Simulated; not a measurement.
# MnSnCo, r2SCAN: a self-consistent calculation at fixed positions

Program: an electronic-structure code (development build), plane waves with its own PAW datasets. The cell is a known structure type with other elements put in, then strained and with its atoms displaced. It was generated, and needn't be a real material.

## Input

Lengths are in Å, energies in eV and positions fractional. Keys for the starting density, mixing and convergence are left out.

```yaml
crystal:
  lattice:
    - [-0.023982, 3.040658, 2.980553]
    - [3.019298, 0.011641, 2.944931]
    - [2.975337, 2.961075, 0.055601]
  atoms:
    - { symbol: Mn, position: [0.010934, 0.984074, 0.99297] }
    - { symbol: Sn, position: [0.253035, 0.279053, 0.227461] }
    - { symbol: Co, position: [0.529148, 0.529672, 0.476414] }
kpoints:
  mp_grid: { grid: [5, 5, 5], shift: [0.5, 0.5, 0.0] }
magnetization:
  spin_polarized: false
scf:
  occupations: { method: fermi_dirac }
  lower_state_search: "off"
hamiltonian:
  pseudopotentials: { kind: paw }
  xc: r2scan
basis:
  ecutwfc: 500
```

## Result

- Free energy: -15070.4867 eV per cell, -5023.4956 eV per atom (its zero depends on the PAW datasets)
- Energy extrapolated to zero smearing: -15070.3463 eV per cell
- Valence electrons: 46
- k-points at the start of the run: 63
- Spin: not polarised

Electrons near each atom are the smooth valence density's integral over a sphere (radii in Å: Mn 1.40, Sn 1.40, Co 1.39). The spheres may overlap, only waves up to 11 Å⁻¹ are summed, and the values aren't ionic charges.

| Atom | Electrons |
|---|---|
| Mn 1 | 14.44 |
| Sn 2 | 12.73 |
| Co 3 | 16.59 |

Long-wave Fourier components of the smooth valence density, as its integral over the cell times exp(-iG·r), in electrons:

| h k l | d, Å | Re | Im |
|---|---|---|---|
| 1 0 0 | 3.493 | -2.19 | -7.49 |
| 1 1 1 | 3.457 | -1.37 | 12.9 |
| 0 1 0 | 3.437 | -3.71 | -5.27 |
| 0 0 1 | 3.371 | -0.82 | -10.3 |
| 0 1 1 | 3.009 | 14.7 | 1.36 |
| 1 0 1 | 2.993 | 14.8 | -1.71 |
| 1 1 0 | 2.934 | 14.0 | -2.57 |
| 1 -1 0 | 2.147 | 23.7 | -0.39 |
| 2 1 1 | 2.128 | 22.9 | -4.37 |
| 1 2 1 | 2.108 | 22.4 | -3.93 |
| 1 1 2 | 2.098 | 23.3 | 0.66 |
| 1 0 -1 | 2.093 | 22.7 | -5.01 |
| 0 1 -1 | 2.064 | 22.1 | -4.52 |
| 2 0 1 | 1.829 | -2.32 | 5.78 |

This state isn't known to be the ground state.
